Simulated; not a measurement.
# S2Si2Zr2In2Te2, r2SCAN: a self-consistent calculation at fixed positions

Program: an electronic-structure code (development build), plane waves with its own PAW datasets. The cell is a stack of two films. It was generated, and needn't be a real material.

## Input

Lengths are in Å, energies in eV and positions fractional. Keys for the starting density, mixing and convergence are left out.

```yaml
crystal:
  lattice:
    - [3.631925, 0.025676, 0.01955]
    - [-0.025676, -3.520741, -0.036089]
    - [0.08849, 0.163349, 16.39938]
  atoms:
    - { symbol: S, position: [0.6521, 0.558368, 0.243189] }
    - { symbol: S, position: [0.118508, 0.997619, 0.121783] }
    - { symbol: Si, position: [0.613532, 0.010696, 0.417162] }
    - { symbol: Si, position: [0.157963, 0.562484, 0.446721] }
    - { symbol: Zr, position: [0.676139, 0.573777, 0.086761] }
    - { symbol: Zr, position: [0.079891, 0.1027, 0.299065] }
    - { symbol: In, position: [0.543337, 0.681444, 0.577366] }
    - { symbol: In, position: [0.619126, 0.69631, 0.78958] }
    - { symbol: Te, position: [0.065634, 0.209705, 0.689404] }
    - { symbol: Te, position: [0.035032, 0.232477, 0.910346] }
kpoints:
  mp_grid: { grid: [5, 5, 2], shift: [0.0, 0.0, 0.0] }
magnetization:
  spin_polarized: false
scf:
  occupations: { method: fermi_dirac }
  lower_state_search: "off"
hamiltonian:
  pseudopotentials: { kind: paw }
  xc: r2scan
basis:
  ecutwfc: 500
```

## Result

- Free energy: -36697.2633 eV per cell, -3669.7263 eV per atom (its zero depends on the PAW datasets)
- Energy extrapolated to zero smearing: -36697.1716 eV per cell
- Valence electrons: 102
- k-points at the start of the run: 26
- Spin: not polarised

Electrons near each atom are the smooth valence density's integral over a sphere (radii in Å: S 1.32, Si 1.40, Zr 1.40, In 1.40, Te 1.40). The spheres may overlap, only waves up to 11 Å⁻¹ are summed, and the values aren't ionic charges.

| Atom | Electrons |
|---|---|
| S 1 | 5.60 |
| S 2 | 5.69 |
| Si 3 | 3.56 |
| Si 4 | 3.46 |
| Zr 5 | 10.14 |
| Zr 6 | 10.13 |
| In 7 | 11.45 |
| In 8 | 11.46 |
| Te 9 | 14.25 |
| Te 10 | 14.05 |

Long-wave Fourier components of the smooth valence density, as its integral over the cell times exp(-iG·r), in electrons:

| h k l | d, Å | Re | Im |
|---|---|---|---|
| 0 0 1 | 16.396 | 3.24 | 11.0 |
| 0 0 2 | 8.198 | -12.6 | -5.05 |
| 0 0 3 | 5.465 | 3.75 | 2.85 |
| 0 0 4 | 4.099 | -7.79 | -5.59 |
| 1 0 0 | 3.631 | 9.16 | 4.71 |
| 1 0 1 | 3.554 | 8.26 | 5.24 |
| 1 0 -1 | 3.538 | 8.55 | 3.18 |
| 0 1 0 | 3.520 | -2.78 | -4.48 |
| 0 1 -1 | 3.456 | -4.95 | -3.52 |
| 0 1 1 | 3.427 | 0.58 | -9.23 |
| 1 0 2 | 3.333 | -2.30 | 10.0 |
| 1 0 -2 | 3.307 | -9.15 | -8.98 |
| 0 0 5 | 3.279 | -18.2 | 2.10 |
| 0 1 -2 | 3.258 | -14.6 | -2.53 |

This state isn't known to be the ground state.
